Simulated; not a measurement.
# Pb3Ho, PBE +U: a self-consistent calculation at fixed positions

Program: an electronic-structure code (development build), plane waves with its own PAW datasets. The cell is strained, with displaced atoms. It was generated, and needn't be a real material.

## Input

Lengths are in Å, energies in eV and positions fractional. Keys for the starting density, mixing and convergence are left out.

```yaml
crystal:
  lattice:
    - [4.712066, 0.112086, -0.032582]
    - [0.112086, 4.976299, -0.076927]
    - [-0.032582, -0.076927, 4.801323]
  atoms:
    - { symbol: Pb, position: [0.026531, 0.489, 0.493686] }
    - { symbol: Pb, position: [0.496332, 0.989664, 0.495336] }
    - { symbol: Pb, position: [0.492756, 0.498615, 0.991824] }
    - { symbol: Ho, position: [0.984627, 0.048816, 0.99939] }
kpoints:
  mp_grid: { grid: [4, 4, 4], shift: [0.0, 0.0, 0.5] }
magnetization:
  spin_polarized: true
scf:
  occupations: { method: fermi_dirac }
hamiltonian:
  pseudopotentials: { kind: paw }
  xc: pbe
  hubbard:
    projectors: all-electron-ortho-atomic
    sites: [{ species: Ho, l: f, u_eff: 6.82 }]
basis:
  ecutwfc: 420
```

## Result

- Free energy: -47038.9460 eV per cell, -11759.7365 eV per atom (its zero depends on the PAW datasets)
- Energy extrapolated to zero smearing: -47038.9247 eV per cell
- Valence electrons: 63
- k-points at the start of the run: 32
- Spin: collinear
- Total spin moment of the cell: about 3.1 μB

Electrons near each atom are the smooth valence density's integral over a sphere (radii in Å: Pb 1.40, Ho 1.40). The spheres may overlap, only waves up to 11 Å⁻¹ are summed, and the values aren't ionic charges. The spin moments are the program's own, from other spheres that don't overlap.

| Atom | Electrons | Spin moment, μB |
|---|---|---|
| Pb 1 | 12.07 | -0.01 |
| Pb 2 | 12.06 | -0.01 |
| Pb 3 | 12.07 | 0.00 |
| Ho 4 | 19.04 | 3.05 |

Eigenvalues of the Hubbard occupation matrices (spin up; spin down):

- Ho 4 4f: 0.99 0.99 0.99 1.00 1.00 1.00 1.00; 0.00 0.00 0.00 0.98 0.98 0.98 0.99

Long-wave Fourier components of the smooth valence density, as its integral over the cell times exp(-iG·r), in electrons:

| h k l | d, Å | Re | Im |
|---|---|---|---|
| 0 1 0 | 4.970 | 5.79 | -5.42 |
| 0 0 1 | 4.799 | 6.58 | -0.12 |
| 1 0 0 | 4.708 | 6.35 | -0.82 |
| 0 1 -1 | 3.507 | 5.61 | -4.29 |
| 1 1 0 | 3.499 | 6.04 | -2.59 |
| 0 1 1 | 3.400 | 5.59 | -4.80 |
| 1 0 -1 | 3.382 | 6.38 | 3.08 |
| 1 -1 0 | 3.342 | 5.29 | 8.33 |
| 1 0 1 | 3.340 | 6.26 | 2.14 |
| 1 1 -1 | 2.870 | 34.3 | -3.37 |
| 1 1 1 | 2.786 | 33.2 | -1.53 |
| 1 -1 1 | 2.758 | 32.0 | 4.29 |
| 1 -1 -1 | 2.728 | 31.6 | 2.58 |
| 0 2 0 | 2.485 | 27.5 | -5.13 |

This state isn't known to be the ground state. An open f shell has many self-consistent states, and a run often ends in a higher one.
